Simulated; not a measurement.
# TaB2, PBE: a self-consistent calculation at fixed positions

Program: an electronic-structure code (development build), plane waves with its own PAW datasets. The cell is strained, with displaced atoms. It was generated, and needn't be a real material.

## Input

Lengths are in Å, energies in eV and positions fractional. Keys for the starting density, mixing and convergence are left out.

```yaml
crystal:
  lattice:
    - [3.062665, -0.006915, -0.031564]
    - [-1.537322, 2.622145, 0.067217]
    - [-0.033481, 0.063001, 3.184014]
  atoms:
    - { symbol: Ta, position: [0.010046, 0.015578, 0.997109] }
    - { symbol: B, position: [0.319693, 0.665619, 0.502837] }
    - { symbol: B, position: [0.671139, 0.355702, 0.502216] }
kpoints:
  mp_grid: { grid: [7, 7, 6], shift: [0.5, 0.0, 0.0] }
magnetization:
  spin_polarized: false
scf:
  occupations: { method: fermi_dirac }
  lower_state_search: "off"
hamiltonian:
  pseudopotentials: { kind: paw }
  xc: pbe
basis:
  ecutwfc: 420
```

## Result

- Free energy: -10245.7607 eV per cell, -3415.2536 eV per atom (its zero depends on the PAW datasets)
- Energy extrapolated to zero smearing: -10245.7455 eV per cell
- Valence electrons: 19
- k-points at the start of the run: 148
- Spin: not polarised

Electrons near each atom are the smooth valence density's integral over a sphere (radii in Å: Ta 1.40, B 1.15). The spheres may overlap, only waves up to 11 Å⁻¹ are summed, and the values aren't ionic charges.

| Atom | Electrons |
|---|---|
| Ta 1 | 11.89 |
| B 2 | 3.66 |
| B 3 | 3.66 |

Long-wave Fourier components of the smooth valence density, as the integral over the cell of the density times exp(-iG·r), in electrons:

| h k l | d, Å | Re | Im |
|---|---|---|---|
| 0 0 1 | 3.182 | 4.01 | 0.18 |
| 1 -1 0 | 2.648 | 4.47 | 0.08 |
| 1 0 0 | 2.639 | 4.53 | -0.40 |
| 0 1 0 | 2.617 | 4.18 | -0.46 |
| 1 -1 -1 | 2.074 | 4.35 | 0.13 |
| 0 1 1 | 2.061 | 4.39 | -0.35 |
| 1 0 1 | 2.033 | 4.08 | -0.15 |
| 1 0 -1 | 2.029 | 4.05 | -0.26 |
| 1 -1 1 | 1.998 | 3.94 | 0.23 |
| 0 1 -1 | 1.983 | 3.95 | -0.42 |
| 0 0 2 | 1.591 | 2.18 | 0.05 |
| 2 -1 0 | 1.531 | 1.81 | -0.01 |
| 1 -2 0 | 1.518 | 1.73 | 0.24 |
| 1 1 0 | 1.513 | 1.70 | -0.25 |

This state isn't known to be the ground state.
